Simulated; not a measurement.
# ScZn3B2, LDA with spin-orbit coupling: a self-consistent calculation at fixed positions

Program: an electronic-structure code (development build), plane waves with its own PAW datasets. The cell is a known structure type with other elements put in, at an estimated volume, with no exact symmetry. It was generated, and needn't be a real material.

## Input

Lengths are in Å, energies in eV and positions fractional. Keys for the starting density, mixing and convergence are left out.

```yaml
crystal:
  lattice:
    - [5.5046269, 0.04520544, -0.00692036]
    - [-2.71316497, 4.83378376, -0.02525947]
    - [-0.00389061, -0.018643, 3.07849381]
  atoms:
    - { symbol: Sc, position: [0.986137, 0.974842, 0.991748] }
    - { symbol: Zn, position: [0.491878, 0.98202, 0.483148] }
    - { symbol: Zn, position: [0.502697, 0.496607, 0.492799] }
    - { symbol: Zn, position: [0.014547, 0.494348, 0.477879] }
    - { symbol: B, position: [0.334893, 0.657994, 0.018862] }
    - { symbol: B, position: [0.681513, 0.345412, 0.011793] }
kpoints:
  mp_grid: { grid: [4, 4, 6], shift: [0.5, 0.5, 0.5] }
magnetization:
  noncollinear: true
  spin_orbit: true
scf:
  occupations: { method: fermi_dirac }
hamiltonian:
  pseudopotentials: { kind: paw_fr }
  xc: lda
basis:
  ecutwfc: 420
```

## Result

- Free energy: -12125.0269 eV per cell, -2020.8378 eV per atom (its zero depends on the PAW datasets)
- Energy extrapolated to zero smearing: -12124.9769 eV per cell
- Valence electrons: 53
- k-points at the start of the run: 48
- Spin: spinor wavefunctions, with every site's spin moment under 0.01 μB

Electrons near each atom are the smooth valence density's integral over a sphere (radii in Å: Sc 1.40, Zn 1.40, B 1.15). The spheres may overlap, only waves up to 11 Å⁻¹ are summed, and the values aren't ionic charges.

| Atom | Electrons |
|---|---|
| Sc 1 | 9.48 |
| Zn 2 | 11.57 |
| Zn 3 | 11.70 |
| Zn 4 | 11.69 |
| B 5 | 2.75 |
| B 6 | 2.64 |

Long-wave Fourier components of the smooth valence density, as its integral over the cell times exp(-iG·r), in electrons:

| h k l | d, Å | Re | Im |
|---|---|---|---|
| 0 1 0 | 4.856 | -4.33 | 1.97 |
| 1 0 0 | 4.822 | -3.82 | -0.43 |
| 1 -1 0 | 4.755 | -3.76 | 1.02 |
| 0 0 1 | 3.078 | -16.4 | -2.47 |
| 1 1 0 | 2.810 | 0.20 | 0.48 |
| 1 -2 0 | 2.771 | 0.06 | -0.83 |
| 2 -1 0 | 2.752 | 0.34 | 1.98 |
| 0 1 -1 | 2.614 | 11.9 | -0.56 |
| 1 0 -1 | 2.604 | 12.4 | 1.00 |
| 1 -1 1 | 2.589 | 12.2 | 0.44 |
| 0 1 1 | 2.586 | 12.0 | 1.46 |
| 1 0 1 | 2.585 | 12.0 | 1.96 |
| 1 -1 -1 | 2.580 | 11.7 | -3.39 |
| 0 2 0 | 2.428 | 26.2 | 4.12 |

This state isn't known to be the ground state.
